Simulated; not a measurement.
# Au2, PBE: a self-consistent calculation at fixed positions

Program: an electronic-structure code (development build), plane waves with its own PAW datasets. The system is an isolated atom, molecule or cluster in a periodic box.

## Input

Lengths are in Å, energies in eV and positions fractional. Keys for the starting density, mixing and convergence are left out.

```yaml
crystal:
  lattice:
    - [11.044707, 0.0, 0.0]
    - [0.0, 6.993897, 0.0]
    - [0.0, 0.0, 8.409264]
  atoms:
    - { symbol: Au, position: [0.156539, 0.369532, 0.758558] }
    - { symbol: Au, position: [0.407645, 0.398372, 0.751623] }
kpoints:
  mp_grid: { grid: [1, 1, 1], shift: [0.0, 0.0, 0.0] }
magnetization:
  spin_polarized: false
scf:
  occupations: { method: fermi_dirac }
  lower_state_search: "off"
hamiltonian:
  pseudopotentials: { kind: paw }
  xc: pbe
basis:
  ecutwfc: 420
```

## Result

- Free energy: -26294.6800 eV per cell, -13147.3400 eV per atom (its zero depends on the PAW datasets)
- Energy extrapolated to zero smearing: -26294.6796 eV per cell
- Valence electrons: 38
- k-points at the start of the run: 1
- Spin: not polarised

Electrons near each atom are the smooth valence density's integral over a sphere (radii in Å: Au 1.40). The spheres may overlap, only waves up to 11 Å⁻¹ are summed, and the values aren't ionic charges.

| Atom | Electrons |
|---|---|
| Au 1 | 17.58 |
| Au 2 | 17.58 |

Long-wave Fourier components of the smooth valence density, as its integral over the cell times exp(-iG·r), in electrons:

| h k l | d, Å | Re | Im |
|---|---|---|---|
| 1 0 0 | 11.045 | -5.19 | -25.4 |
| 0 0 1 | 8.409 | 1.13 | 35.4 |
| 0 1 0 | 6.994 | -25.6 | -22.8 |
| 1 0 1 | 6.691 | 24.0 | -5.72 |
| 1 0 -1 | 6.691 | -23.3 | 4.00 |
| 1 1 0 | 5.909 | -10.7 | 18.4 |
| 1 -1 0 | 5.909 | 20.4 | 15.2 |
| 2 0 0 | 5.522 | -0.06 | 0.03 |
| 0 1 1 | 5.377 | 20.6 | -24.7 |
| 0 1 -1 | 5.377 | -22.1 | 23.2 |
| 1 1 1 | 4.835 | -18.0 | -9.73 |
| 1 1 -1 | 4.835 | 16.5 | 10.3 |
| 1 -1 1 | 4.835 | -13.9 | 20.0 |
| 1 -1 -1 | 4.835 | 14.6 | -18.4 |

This state isn't known to be the ground state.
